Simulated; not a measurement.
# Ge4Nd4Co4, PBE: a self-consistent calculation at fixed positions

Program: an electronic-structure code (development build), plane waves with its own PAW datasets. The cell matches entry 1528195 of the Crystallography Open Database, at 0.992 times its volume per atom.

## Input

Lengths are in Å, energies in eV and positions fractional. Keys for the starting density, mixing and convergence are left out.

```yaml
crystal:
  lattice:
    - [4.12843678, 0.0, 0.0]
    - [0.0, 8.25687356, 0.0]
    - [0.0, 0.0, 6.76604917]
  atoms:
    - { symbol: Ge, position: [0.0, 0.25, 0.81] }
    - { symbol: Ge, position: [0.0, 0.75, 0.81] }
    - { symbol: Ge, position: [0.5, 0.0, 0.19] }
    - { symbol: Ge, position: [0.5, 0.5, 0.19] }
    - { symbol: Nd, position: [0.0, 0.25, 0.31], spin: 3.0 }
    - { symbol: Nd, position: [0.0, 0.75, 0.31], spin: -3.0 }
    - { symbol: Nd, position: [0.5, 0.0, 0.69], spin: 3.0 }
    - { symbol: Nd, position: [0.5, 0.5, 0.69], spin: -3.0 }
    - { symbol: Co, position: [0.0, 0.0, 0.0], spin: 3.0 }
    - { symbol: Co, position: [0.0, 0.5, 0.0], spin: -3.0 }
    - { symbol: Co, position: [0.5, 0.25, 0.0], spin: 3.0 }
    - { symbol: Co, position: [0.5, 0.75, 0.0], spin: -3.0 }
kpoints:
  mp_grid: { grid: [4, 2, 3], shift: [0.5, 0.0, 0.5] }
magnetization:
  spin_polarized: true
scf:
  occupations: { method: fermi_dirac, width: 0.0197 }
hamiltonian:
  pseudopotentials: { kind: paw }
  xc: pbe
basis:
  ecutwfc: 420
```

## Result

- Free energy: -67015.0815 eV per cell, -5584.5901 eV per atom (its zero depends on the PAW datasets)
- Energy extrapolated to zero smearing: -67015.0748 eV per cell
- Valence electrons: 180
- k-points at the start of the run: 8
- Spin: collinear
- Total spin moment of the cell: about -10.4 μB

Electrons near each atom are the smooth valence density's integral over a sphere (radii in Å: Ge 1.40, Nd 1.40, Co 1.39). The spheres may overlap, only waves up to 11 Å⁻¹ are summed, and the values aren't ionic charges. The spin moments are the program's own, from other spheres that don't overlap.

| Atom | Electrons | Spin moment, μB |
|---|---|---|
| Ge 1 | 13.25 | 0.01 |
| Ge 2 | 13.25 | 0.01 |
| Ge 3 | 13.25 | 0.01 |
| Ge 4 | 13.25 | 0.01 |
| Nd 5 | 11.68 | -3.17 |
| Nd 6 | 11.68 | -3.17 |
| Nd 7 | 11.68 | -3.17 |
| Nd 8 | 11.68 | -3.17 |
| Co 9 | 16.86 | 0.80 |
| Co 10 | 16.86 | 0.80 |
| Co 11 | 16.86 | 0.80 |
| Co 12 | 16.86 | 0.80 |

Long-wave Fourier components of the smooth valence density, as its integral over the cell times exp(-iG·r), in electrons:

| h k l | d, Å | Re | Im |
|---|---|---|---|
| 0 0 1 | 6.766 | 65.5 | 0.00 |
| 0 2 1 | 3.524 | 0.00 | -10.0 |
| 0 2 -1 | 3.524 | 0.00 | 10.0 |
| 1 0 1 | 3.524 | 0.00 | 10.0 |
| 1 0 -1 | 3.524 | 0.00 | -10.0 |
| 0 0 2 | 3.383 | 0.65 | 0.00 |
| 1 2 0 | 2.919 | -13.6 | 0.00 |
| 1 -2 0 | 2.919 | -13.6 | 0.00 |
| 1 2 1 | 2.680 | 42.5 | 0.00 |
| 1 2 -1 | 2.680 | 42.5 | 0.00 |
| 1 -2 1 | 2.680 | 42.5 | 0.00 |
| 1 -2 -1 | 2.680 | 42.5 | 0.00 |
| 0 2 2 | 2.617 | 0.00 | -39.0 |
| 0 2 -2 | 2.617 | 0.00 | 39.0 |

This state isn't known to be the ground state. An open f shell has many self-consistent states, and a run often ends in a higher one.
